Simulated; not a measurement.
# Sn4Ga2Mn10, r2SCAN +U: a self-consistent calculation at fixed positions

Program: an electronic-structure code (development build), plane waves with its own PAW datasets. The cell is a known structure type with other elements put in, at an estimated volume. It was generated, and needn't be a real material.

## Input

Lengths are in Å, energies in eV and positions fractional. Keys for the starting density, mixing and convergence are left out.

```yaml
crystal:
  lattice:
    - [0.0, 0.0, 4.938913]
    - [5.049578, -5.049578, 2.469456]
    - [5.049578, 5.049578, -2.469456]
  atoms:
    - { symbol: Sn, position: [0.668, 0.5, 0.836] }
    - { symbol: Sn, position: [0.168, 0.164, 0.5] }
    - { symbol: Sn, position: [0.332, 0.5, 0.164] }
    - { symbol: Sn, position: [0.832, 0.836, 0.5] }
    - { symbol: Ga, position: [0.25, 0.0, 0.0] }
    - { symbol: Ga, position: [0.75, 0.0, 0.0] }
    - { symbol: Mn, position: [0.75, 0.5, 0.5], spin: 4.5 }
    - { symbol: Mn, position: [0.25, 0.5, 0.5], spin: 4.5 }
    - { symbol: Mn, position: [0.2204, 0.852, 0.2928], spin: 4.5 }
    - { symbol: Mn, position: [0.0724, 0.7072, 0.852], spin: 4.5 }
    - { symbol: Mn, position: [0.7796, 0.148, 0.7072], spin: 4.5 }
    - { symbol: Mn, position: [0.9276, 0.2928, 0.148], spin: 4.5 }
    - { symbol: Mn, position: [0.2796, 0.2928, 0.852], spin: 4.5 }
    - { symbol: Mn, position: [0.4276, 0.852, 0.7072], spin: 4.5 }
    - { symbol: Mn, position: [0.7204, 0.7072, 0.148], spin: 4.5 }
    - { symbol: Mn, position: [0.5724, 0.148, 0.2928], spin: 4.5 }
kpoints:
  mp_grid: { grid: [4, 3, 3], shift: [0.5, 0.0, 0.0] }
magnetization:
  spin_polarized: true
scf:
  occupations: { method: fermi_dirac }
hamiltonian:
  pseudopotentials: { kind: paw }
  xc: r2scan
  hubbard:
    sites: [{ species: Mn, l: d, u_eff: 1.73 }]
    projectors: all-electron-ortho-atomic
basis:
  ecutwfc: 500
```

## Result

- Free energy: -70767.5466 eV per cell, -4422.9717 eV per atom (its zero depends on the PAW datasets)
- Energy extrapolated to zero smearing: -70767.4164 eV per cell
- Valence electrons: 232
- k-points at the start of the run: 12
- Spin: collinear

Electrons near each atom are the smooth valence density's integral over a sphere (radii in Å: Sn 1.40, Ga 1.40, Mn 1.40). The spheres may overlap, only waves up to 11 Å⁻¹ are summed, and the values aren't ionic charges. The spin moments are the program's own, from other spheres that don't overlap.

| Atom | Electrons | Spin moment, μB |
|---|---|---|
| Sn 1 | 12.64 | -0.17 |
| Sn 2 | 12.64 | -0.17 |
| Sn 3 | 12.64 | -0.17 |
| Sn 4 | 12.64 | -0.17 |
| Ga 5 | 12.54 | -0.16 |
| Ga 6 | 12.54 | -0.16 |
| Mn 7 | 14.47 | 3.70 |
| Mn 8 | 14.47 | 3.70 |
| Mn 9 | 14.30 | 3.91 |
| Mn 10 | 14.30 | 3.91 |
| Mn 11 | 14.30 | 3.91 |
| Mn 12 | 14.30 | 3.91 |
| Mn 13 | 14.30 | 3.91 |
| Mn 14 | 14.30 | 3.91 |
| Mn 15 | 14.30 | 3.91 |
| Mn 16 | 14.30 | 3.91 |

Long-wave Fourier components of the smooth valence density, as its integral over the cell times exp(-iG·r), in electrons:

| h k l | d, Å | Re | Im |
|---|---|---|---|
| 0 0 1 | 7.141 | 2.57 | 0.00 |
| 0 1 0 | 7.141 | 2.57 | 0.00 |
| 0 1 -1 | 5.050 | 8.87 | 0.00 |
| 0 1 1 | 5.050 | 8.88 | 0.00 |
| 0 0 2 | 3.571 | 0.59 | 0.00 |
| 0 2 0 | 3.571 | 0.59 | 0.00 |
| 1 0 -2 | 3.333 | -0.54 | 0.00 |
| 1 1 -2 | 3.333 | 0.54 | 0.00 |
| 1 2 -1 | 3.333 | -0.54 | 0.00 |
| 1 0 1 | 3.333 | 0.54 | 0.00 |
| 1 1 1 | 3.333 | -0.54 | 0.00 |
| 1 2 0 | 3.333 | 0.54 | 0.00 |
| 1 -1 0 | 3.333 | -0.54 | 0.00 |
| 1 -1 -1 | 3.333 | 0.54 | 0.00 |

This state isn't known to be the ground state.
